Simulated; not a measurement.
# Sc6B12Co18, a composed functional: a self-consistent calculation at fixed positions

Program: an electronic-structure code (development build), plane waves with its own PAW datasets. The cell is a slab in vacuum. It was generated, and needn't be a real material.

## Input

Lengths are in Å, energies in eV and positions fractional. Keys for the starting density, mixing and convergence are left out.

```yaml
crystal:
  lattice:
    - [4.585754, 0.0, 0.0]
    - [-2.22453, -4.135389, 0.0]
    - [0.0, 0.0, 33.09312908]
  atoms:
    - { symbol: Sc, position: [0.975193, 0.002827, 0.30429393] }
    - { symbol: Sc, position: [0.031661, 0.022287, 0.39017383] }
    - { symbol: Sc, position: [0.018312, 0.969548, 0.47453464] }
    - { symbol: Sc, position: [0.009777, 0.944514, 0.56979543] }
    - { symbol: Sc, position: [0.052378, 0.977195, 0.65577364] }
    - { symbol: Sc, position: [0.026296, 0.883287, 0.7431491] }
    - { symbol: B, position: [0.644615, 0.323726, 0.2981033] }
    - { symbol: B, position: [0.674815, 0.301219, 0.39146439] }
    - { symbol: B, position: [0.680765, 0.270471, 0.47873987] }
    - { symbol: B, position: [0.696092, 0.282186, 0.57015504] }
    - { symbol: B, position: [0.708391, 0.278753, 0.65424698] }
    - { symbol: B, position: [0.694053, 0.25307, 0.74313986] }
    - { symbol: B, position: [0.332601, 0.622406, 0.29930479] }
    - { symbol: B, position: [0.347303, 0.654866, 0.38930926] }
    - { symbol: B, position: [0.35354, 0.617785, 0.4779005] }
    - { symbol: B, position: [0.293584, 0.575306, 0.56609853] }
    - { symbol: B, position: [0.339244, 0.598845, 0.65682893] }
    - { symbol: B, position: [0.364276, 0.600522, 0.73971602] }
    - { symbol: Co, position: [0.031376, 0.497479, 0.2568509] }
    - { symbol: Co, position: [0.972739, 0.461957, 0.34513127] }
    - { symbol: Co, position: [0.040368, 0.471212, 0.43372083] }
    - { symbol: Co, position: [0.999098, 0.460974, 0.51953939] }
    - { symbol: Co, position: [0.999712, 0.439961, 0.613208] }
    - { symbol: Co, position: [0.00349, 0.404401, 0.69967436] }
    - { symbol: Co, position: [0.51542, 0.543663, 0.26061082] }
    - { symbol: Co, position: [0.50006, 0.471663, 0.34804678] }
    - { symbol: Co, position: [0.502859, 0.48693, 0.43265461] }
    - { symbol: Co, position: [0.53693, 0.483243, 0.52264815] }
    - { symbol: Co, position: [0.520081, 0.416265, 0.61584624] }
    - { symbol: Co, position: [0.485058, 0.39919, 0.70038013] }
    - { symbol: Co, position: [0.513739, 0.010512, 0.25974205] }
    - { symbol: Co, position: [0.514057, 0.986577, 0.34704946] }
    - { symbol: Co, position: [0.510116, 0.955683, 0.43364857] }
    - { symbol: Co, position: [0.499475, 0.949328, 0.52226754] }
    - { symbol: Co, position: [0.526502, 0.966373, 0.61215186] }
    - { symbol: Co, position: [0.538093, 0.924483, 0.69939037] }
kpoints:
  mp_grid: { grid: [5, 4, 1], shift: [0.5, 0.5, 0.0] }
magnetization:
  spin_polarized: false
scf:
  occupations: { method: fermi_dirac }
  lower_state_search: "off"
hamiltonian:
  pseudopotentials: { kind: paw }
  xc: { exchange: r2scan, correlation: pbe }
efield:
  axis: 3
  dipole_correction: true
  amplitude: 0.255
basis:
  ecutwfc: 500
```

## Result

- Free energy: -107079.2589 eV per cell, -2974.4239 eV per atom (its zero depends on the PAW datasets)
- Energy extrapolated to zero smearing: -107078.9044 eV per cell
- Valence electrons: 408
- k-points at the start of the run: 10
- Spin: not polarised

Electrons near each atom are the smooth valence density's integral over a sphere (radii in Å: Sc 1.40, B 1.15, Co 1.39). The spheres may overlap, only waves up to 11 Å⁻¹ are summed, and the values aren't ionic charges.

| Atom | Electrons |
|---|---|
| Sc 1 | 9.89 |
| Sc 2 | 9.99 |
| Sc 3 | 9.85 |
| Sc 4 | 9.80 |
| Sc 5 | 10.02 |
| Sc 6 | 9.58 |
| B 7 | 3.55 |
| B 8 | 3.49 |
| B 9 | 3.39 |
| B 10 | 3.46 |
| B 11 | 3.91 |
| B 12 | 2.87 |
| B 13 | 3.85 |
| B 14 | 3.63 |
| B 15 | 3.62 |
| B 16 | 3.22 |
| B 17 | 3.40 |
| B 18 | 3.07 |
| Co 19 | 17.30 |
| Co 20 | 17.87 |
| Co 21 | 18.14 |
| Co 22 | 18.04 |
| Co 23 | 18.38 |
| Co 24 | 18.18 |
| Co 25 | 17.84 |
| Co 26 | 18.02 |
| Co 27 | 18.24 |
| Co 28 | 17.87 |
| Co 29 | 18.21 |
| Co 30 | 18.08 |
| Co 31 | 17.34 |
| Co 32 | 17.83 |
| Co 33 | 18.08 |
| Co 34 | 17.70 |
| Co 35 | 17.99 |
| Co 36 | 18.00 |

Long-wave Fourier components of the smooth valence density, as its integral over the cell times exp(-iG·r), in electrons:

| h k l | d, Å | Re | Im |
|---|---|---|---|
| 0 0 1 | 33.093 | -244 | -16.0 |
| 0 0 2 | 16.547 | -25.1 | -0.90 |
| 0 0 3 | 11.031 | 83.3 | 12.1 |
| 0 0 4 | 8.273 | 18.9 | 11.7 |
| 0 0 5 | 6.619 | -45.1 | -22.7 |
| 0 0 6 | 5.516 | -19.0 | -8.37 |
| 0 0 7 | 4.728 | 26.2 | 21.1 |
| 0 0 8 | 4.137 | 26.8 | 18.4 |
| 0 1 0 | 4.135 | -46.3 | -16.7 |
| 0 1 1 | 4.104 | 35.7 | 23.9 |
| 0 1 -1 | 4.104 | 19.2 | -0.83 |
| 1 0 0 | 4.038 | -50.2 | 5.58 |
| 0 1 2 | 4.012 | -6.11 | 1.19 |
| 0 1 -2 | 4.012 | 10.0 | 5.24 |

This state isn't known to be the ground state.
